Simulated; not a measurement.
# PbAuHo, PBE: a self-consistent calculation at fixed positions

Program: an electronic-structure code (development build), plane waves with its own PAW datasets. The cell is strained, with displaced atoms. It was generated, and needn't be a real material.

## Input

Lengths are in Å, energies in eV and positions fractional. Keys for the starting density, mixing and convergence are left out.

```yaml
crystal:
  lattice:
    - [-0.030109, 3.470991, 3.367138]
    - [3.201246, 0.070647, 3.266382]
    - [3.36484, 3.533828, -0.092946]
  atoms:
    - { symbol: Pb, position: [0.009077, 0.056397, 0.970502] }
    - { symbol: Au, position: [0.288362, 0.244, 0.223206] }
    - { symbol: Ho, position: [0.469215, 0.523744, 0.48717] }
kpoints:
  mp_grid: { grid: [5, 5, 5], shift: [0.5, 0.5, 0.5] }
magnetization:
  spin_polarized: false
scf:
  occupations: { method: fermi_dirac }
  lower_state_search: "off"
hamiltonian:
  pseudopotentials: { kind: paw }
  xc: pbe
basis:
  ecutwfc: 420
```

## Result

- Free energy: -36374.1816 eV per cell, -12124.7272 eV per atom (its zero depends on the PAW datasets)
- Energy extrapolated to zero smearing: -36373.8205 eV per cell
- Valence electrons: 54
- k-points at the start of the run: 63
- Spin: not polarised

Electrons near each atom are the smooth valence density's integral over a sphere (radii in Å: Pb 1.40, Au 1.40, Ho 1.40). The spheres may overlap, only waves up to 11 Å⁻¹ are summed, and the values aren't ionic charges.

| Atom | Electrons |
|---|---|
| Pb 1 | 12.16 |
| Au 2 | 18.03 |
| Ho 3 | 19.02 |

Long-wave Fourier components of the smooth valence density, as its integral over the cell times exp(-iG·r), in electrons:

| h k l | d, Å | Re | Im |
|---|---|---|---|
| 0 0 1 | 4.021 | -4.07 | -13.7 |
| 1 0 0 | 3.923 | -9.48 | -17.4 |
| 1 1 1 | 3.870 | -5.94 | 10.0 |
| 0 1 0 | 3.764 | -6.17 | -14.7 |
| 1 0 1 | 3.465 | 9.72 | 6.10 |
| 1 1 0 | 3.359 | 9.63 | -0.11 |
| 0 1 1 | 3.292 | 10.1 | -4.95 |
| 1 1 2 | 2.435 | 26.3 | 3.36 |
| 1 0 -1 | 2.423 | 25.5 | -3.77 |
| 2 1 1 | 2.417 | 25.3 | -0.53 |
| 0 1 -1 | 2.407 | 25.1 | -6.70 |
| 1 -1 0 | 2.341 | 24.3 | 2.90 |
| 1 2 1 | 2.286 | 23.9 | -3.11 |
| 1 0 2 | 2.107 | -5.69 | 5.48 |

This state isn't known to be the ground state.
